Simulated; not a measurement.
# Cs4Ge2As4, r2SCAN: a self-consistent calculation at fixed positions

Program: an electronic-structure code (development build), plane waves with its own PAW datasets. The cell is a known structure type with other elements put in, at an estimated volume, with no exact symmetry. It was generated, and needn't be a real material.

## Input

Lengths are in Å, energies in eV and positions fractional. Keys for the starting density, mixing and convergence are left out.

```yaml
crystal:
  lattice:
    - [-0.04048223, 0.008848, 6.97923277]
    - [7.29005524, -3.88938754, 3.44202742]
    - [7.30831693, 3.84727119, -3.52736408]
  atoms:
    - { symbol: Cs, position: [0.346315, 0.010739, 0.698731] }
    - { symbol: Cs, position: [0.661327, 0.997573, 0.313474] }
    - { symbol: Cs, position: [0.155435, 0.702602, 0.018678] }
    - { symbol: Cs, position: [0.834626, 0.312233, 0.982077] }
    - { symbol: Ge, position: [0.252334, 0.514573, 0.49029] }
    - { symbol: Ge, position: [0.75814, 0.504107, 0.497979] }
    - { symbol: As, position: [0.336469, 0.773749, 0.42783] }
    - { symbol: As, position: [0.671477, 0.236261, 0.566916] }
    - { symbol: As, position: [0.15437, 0.431906, 0.779906] }
    - { symbol: As, position: [0.831824, 0.572038, 0.233539] }
kpoints:
  mp_grid: { grid: [4, 3, 3], shift: [0.5, 0.5, 0.0] }
magnetization:
  spin_polarized: false
scf:
  occupations: { method: fermi_dirac }
  lower_state_search: "off"
hamiltonian:
  pseudopotentials: { kind: paw }
  xc: r2scan
basis:
  ecutwfc: 500
```

## Result

- Free energy: -50812.4815 eV per cell, -5081.2482 eV per atom (its zero depends on the PAW datasets)
- Energy extrapolated to zero smearing: -50812.4757 eV per cell
- Valence electrons: 124
- k-points at the start of the run: 18
- Spin: not polarised

Electrons near each atom are the smooth valence density's integral over a sphere (radii in Å: Cs 1.40, Ge 1.40, As 1.40). The spheres may overlap, only waves up to 11 Å⁻¹ are summed, and the values aren't ionic charges.

| Atom | Electrons |
|---|---|
| Cs 1 | 6.67 |
| Cs 2 | 6.68 |
| Cs 3 | 6.69 |
| Cs 4 | 6.67 |
| Ge 5 | 12.70 |
| Ge 6 | 12.79 |
| As 7 | 13.98 |
| As 8 | 13.96 |
| As 9 | 13.92 |
| As 10 | 13.98 |

Long-wave Fourier components of the smooth valence density, as its integral over the cell times exp(-iG·r), in electrons:

| h k l | d, Å | Re | Im |
|---|---|---|---|
| 0 1 1 | 7.299 | 35.1 | -0.72 |
| 0 1 0 | 6.858 | -38.1 | 1.54 |
| 0 0 1 | 6.826 | -37.7 | -1.34 |
| 1 0 -1 | 6.325 | 2.20 | -2.57 |
| 1 1 0 | 6.268 | -0.20 | -1.70 |
| 1 0 0 | 5.191 | 1.13 | 1.24 |
| 1 1 -1 | 5.178 | -2.95 | 1.80 |
| 1 -1 -1 | 4.255 | 24.8 | 1.12 |
| 1 0 -2 | 4.233 | -26.1 | -0.13 |
| 1 2 0 | 4.214 | 24.2 | 0.17 |
| 1 1 1 | 4.205 | -23.2 | 0.12 |
| 0 2 1 | 4.131 | -25.1 | 2.77 |
| 0 1 2 | 4.110 | -23.3 | -1.84 |
| 1 -1 -2 | 4.013 | 2.79 | 1.51 |

This state isn't known to be the ground state.
